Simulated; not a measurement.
# CeB2Cr2C, PBE0: a self-consistent calculation at fixed positions

Program: an electronic-structure code (development build), plane waves with its own PAW datasets. The cell is a known structure type with other elements put in, at an estimated volume. It was generated, and needn't be a real material.

## Input

Lengths are in Å, energies in eV and positions fractional. Keys for the starting density, mixing and convergence are left out.

```yaml
crystal:
  lattice:
    - [3.73939, 0.0, 0.0]
    - [0.0, 3.73939, 0.0]
    - [0.0, 0.0, 4.9253]
  atoms:
    - { symbol: Ce, position: [0.0, 0.0, 0.0] }
    - { symbol: B, position: [0.5, 0.5, 0.224] }
    - { symbol: B, position: [0.5, 0.5, 0.776] }
    - { symbol: Cr, position: [0.0, 0.5, 0.5] }
    - { symbol: Cr, position: [0.5, 0.0, 0.5] }
    - { symbol: C, position: [0.0, 0.0, 0.5] }
kpoints:
  mp_grid: { grid: [3, 3, 3], shift: [0, 0, 0] }
magnetization:
  spin_polarized: false
scf:
  occupations: { method: gaussian, width: 0.02 }
hamiltonian:
  pseudopotentials: { kind: paw }
  xc: pbe0
basis:
  ecutwfc: 420
```

## Result

The hybrid ran on the mesh above. Its free energy and density were then corrected to a 5×5×4 mesh, by adding the change that a PBE run showed between the two meshes.

- Free energy: -13893.2127 eV per cell, -2315.5355 eV per atom (its zero depends on the PAW datasets)
- Valence electrons: 50
- Spin: not polarised

Electrons near each atom are the smooth valence density's integral over a sphere (radii in Å: Ce 1.40, B 1.15, Cr 1.40, C 1.06). The spheres may overlap, only waves up to 11 Å⁻¹ are summed, and the values aren't ionic charges.

| Atom | Electrons |
|---|---|
| Ce 1 | 9.39 |
| B 2 | 2.68 |
| B 3 | 2.68 |
| Cr 4 | 14.46 |
| Cr 5 | 14.49 |
| C 6 | 4.35 |

Long-wave Fourier components of the smooth valence density, as its integral over the cell times exp(-iG·r), in electrons:

| h k l | d, Å | Re | Im |
|---|---|---|---|
| 0 0 1 | 4.925 | -18.2 | 0.00 |
| 0 1 0 | 3.739 | 5.42 | 0.00 |
| 1 0 0 | 3.739 | 5.38 | 0.00 |
| 0 1 1 | 2.978 | 1.57 | 0.00 |
| 0 1 -1 | 2.978 | 1.63 | 0.00 |
| 1 0 1 | 2.978 | 1.64 | 0.00 |
| 1 0 -1 | 2.978 | 1.64 | 0.00 |
| 1 1 0 | 2.644 | -9.46 | 0.00 |
| 1 -1 0 | 2.644 | -9.46 | 0.00 |
| 0 0 2 | 2.463 | 18.9 | 0.00 |
| 1 1 1 | 2.330 | 16.2 | 0.00 |
| 1 1 -1 | 2.330 | 16.3 | 0.00 |
| 1 -1 1 | 2.330 | 16.3 | 0.00 |
| 1 -1 -1 | 2.330 | 16.2 | 0.00 |

A later search on this cell and these settings reached a lower state, so the state above isn't the ground state.
